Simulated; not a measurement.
# Ca4Si4Mg4, r2SCAN: a self-consistent calculation at fixed positions

Program: an electronic-structure code (development build), plane waves with its own PAW datasets. The cell matches entry 4000953 of the Crystallography Open Database, at 1.018 times its volume per atom.

## Input

Lengths are in Å, energies in eV and positions fractional. Keys for the starting density, mixing and convergence are left out.

```yaml
crystal:
  lattice:
    - [7.485992, 0.0, 0.0]
    - [0.0, 4.436665, 0.0]
    - [0.0, 0.0, 8.342138]
  atoms:
    - { symbol: Ca, position: [0.01955, 0.25, 0.68067] }
    - { symbol: Ca, position: [0.48045, 0.75, 0.18067] }
    - { symbol: Ca, position: [0.51955, 0.25, 0.81933] }
    - { symbol: Ca, position: [0.98045, 0.75, 0.31933] }
    - { symbol: Si, position: [0.27059, 0.25, 0.3856] }
    - { symbol: Si, position: [0.22941, 0.75, 0.8856] }
    - { symbol: Si, position: [0.77059, 0.25, 0.1144] }
    - { symbol: Si, position: [0.72941, 0.75, 0.6144] }
    - { symbol: Mg, position: [0.14414, 0.25, 0.06382] }
    - { symbol: Mg, position: [0.35586, 0.75, 0.56382] }
    - { symbol: Mg, position: [0.64414, 0.25, 0.43618] }
    - { symbol: Mg, position: [0.85586, 0.75, 0.93618] }
kpoints:
  mp_grid: { grid: [3, 4, 2], shift: [0.5, 0.5, 0.0] }
magnetization:
  spin_polarized: false
scf:
  occupations: { method: gaussian, width: 0.0487 }
  lower_state_search: "off"
hamiltonian:
  pseudopotentials: { kind: paw }
  xc: r2scan
basis:
  ecutwfc: 500
```

## Result

- Free energy: -17554.6881 eV per cell, -1462.8907 eV per atom (its zero depends on the PAW datasets)
- Energy extrapolated to zero smearing: -17554.6881 eV per cell
- Valence electrons: 96
- k-points at the start of the run: 8
- Spin: not polarised

Electrons near each atom are the smooth valence density's integral over a sphere (radii in Å: Ca 1.40, Si 1.40, Mg 1.40). The spheres may overlap, only waves up to 11 Å⁻¹ are summed, and the values aren't ionic charges.

| Atom | Electrons |
|---|---|
| Ca 1 | 8.41 |
| Ca 2 | 8.41 |
| Ca 3 | 8.41 |
| Ca 4 | 8.41 |
| Si 5 | 3.25 |
| Si 6 | 3.25 |
| Si 7 | 3.25 |
| Si 8 | 3.25 |
| Mg 9 | 8.96 |
| Mg 10 | 8.96 |
| Mg 11 | 8.96 |
| Mg 12 | 8.96 |

Long-wave Fourier components of the smooth valence density, as its integral over the cell times exp(-iG·r), in electrons:

| h k l | d, Å | Re | Im |
|---|---|---|---|
| 1 0 1 | 5.572 | 7.53 | 0.00 |
| 1 0 -1 | 5.572 | 7.53 | 0.00 |
| 0 0 2 | 4.171 | 5.60 | 0.00 |
| 0 1 1 | 3.917 | 6.78 | 0.00 |
| 0 1 -1 | 3.917 | -6.78 | 0.00 |
| 2 0 0 | 3.743 | 10.8 | 0.00 |
| 1 0 2 | 3.644 | -12.5 | 0.00 |
| 1 0 -2 | 3.644 | 12.5 | 0.00 |
| 1 1 1 | 3.471 | -15.7 | 0.00 |
| 1 1 -1 | 3.471 | -15.7 | 0.00 |
| 1 -1 1 | 3.471 | 15.7 | 0.00 |
| 1 -1 -1 | 3.471 | 15.7 | 0.00 |
| 2 0 1 | 3.415 | -4.72 | 0.00 |
| 2 0 -1 | 3.415 | 4.72 | 0.00 |

This state isn't known to be the ground state.
